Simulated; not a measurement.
# HgS4Cd, a composed functional: a self-consistent calculation at fixed positions

Program: an electronic-structure code (development build), plane waves with its own PAW datasets. The cell matches entry 8104216 of the Crystallography Open Database, at 0.995 times its volume per atom.

## Input

Lengths are in Å, energies in eV and positions fractional. Keys for the starting density, mixing and convergence are left out.

```yaml
crystal:
  lattice:
    - [-5.73090033, 5.73090033, 2.16156781]
    - [5.73090033, -5.73090033, 2.16156781]
    - [5.73090033, 5.73090033, -2.16156781]
  atoms:
    - { symbol: Hg, position: [0.0, 0.0, 0.0] }
    - { symbol: S, position: [0.424, 0.438, 0.282] }
    - { symbol: S, position: [0.562, 0.844, 0.986] }
    - { symbol: S, position: [0.156, 0.142, 0.718] }
    - { symbol: S, position: [0.858, 0.576, 0.014] }
    - { symbol: Cd, position: [0.75, 0.25, 0.5] }
kpoints:
  mp_grid: { grid: [5, 5, 3], shift: [0.0, 0.0, 0.5] }
magnetization:
  spin_polarized: false
scf:
  occupations: { method: fermi_dirac }
  lower_state_search: "off"
hamiltonian:
  pseudopotentials: { kind: paw }
  xc: { exchange: r2scan, correlation: pbe }
basis:
  ecutwfc: 500
```

## Result

- Free energy: -25706.7645 eV per cell, -4284.4608 eV per atom (its zero depends on the PAW datasets)
- Energy extrapolated to zero smearing: -25706.4663 eV per cell
- Valence electrons: 64
- k-points at the start of the run: 38
- Spin: not polarised

Electrons near each atom are the smooth valence density's integral over a sphere (radii in Å: Hg 1.40, S 1.32, Cd 1.40). The spheres may overlap, only waves up to 11 Å⁻¹ are summed, and the values aren't ionic charges.

| Atom | Electrons |
|---|---|
| Hg 1 | 18.44 |
| S 2 | 4.86 |
| S 3 | 4.86 |
| S 4 | 4.86 |
| S 5 | 4.86 |
| Cd 6 | 18.42 |

Long-wave Fourier components of the smooth valence density, as its integral over the cell times exp(-iG·r), in electrons:

| h k l | d, Å | Re | Im |
|---|---|---|---|
| 0 0 1 | 8.105 | 8.52 | 0.00 |
| 1 -1 0 | 8.105 | 8.52 | 0.00 |
| 1 -1 1 | 5.731 | 30.8 | 0.00 |
| 1 -1 -1 | 5.731 | 30.8 | 0.00 |
| 0 0 2 | 4.052 | 31.2 | 0.00 |
| 2 -2 0 | 4.052 | 31.2 | 0.00 |
| 0 1 0 | 4.045 | 12.7 | -15.2 |
| 0 1 -1 | 4.045 | 12.7 | 15.2 |
| 1 0 0 | 4.045 | 12.7 | 15.2 |
| 1 0 -1 | 4.045 | 12.7 | -15.2 |
| 1 -1 2 | 3.624 | -9.52 | 0.00 |
| 1 -1 -2 | 3.624 | -6.82 | 0.00 |
| 2 -2 1 | 3.624 | -6.82 | 0.00 |
| 2 -2 -1 | 3.624 | -9.52 | 0.00 |

This state isn't known to be the ground state.
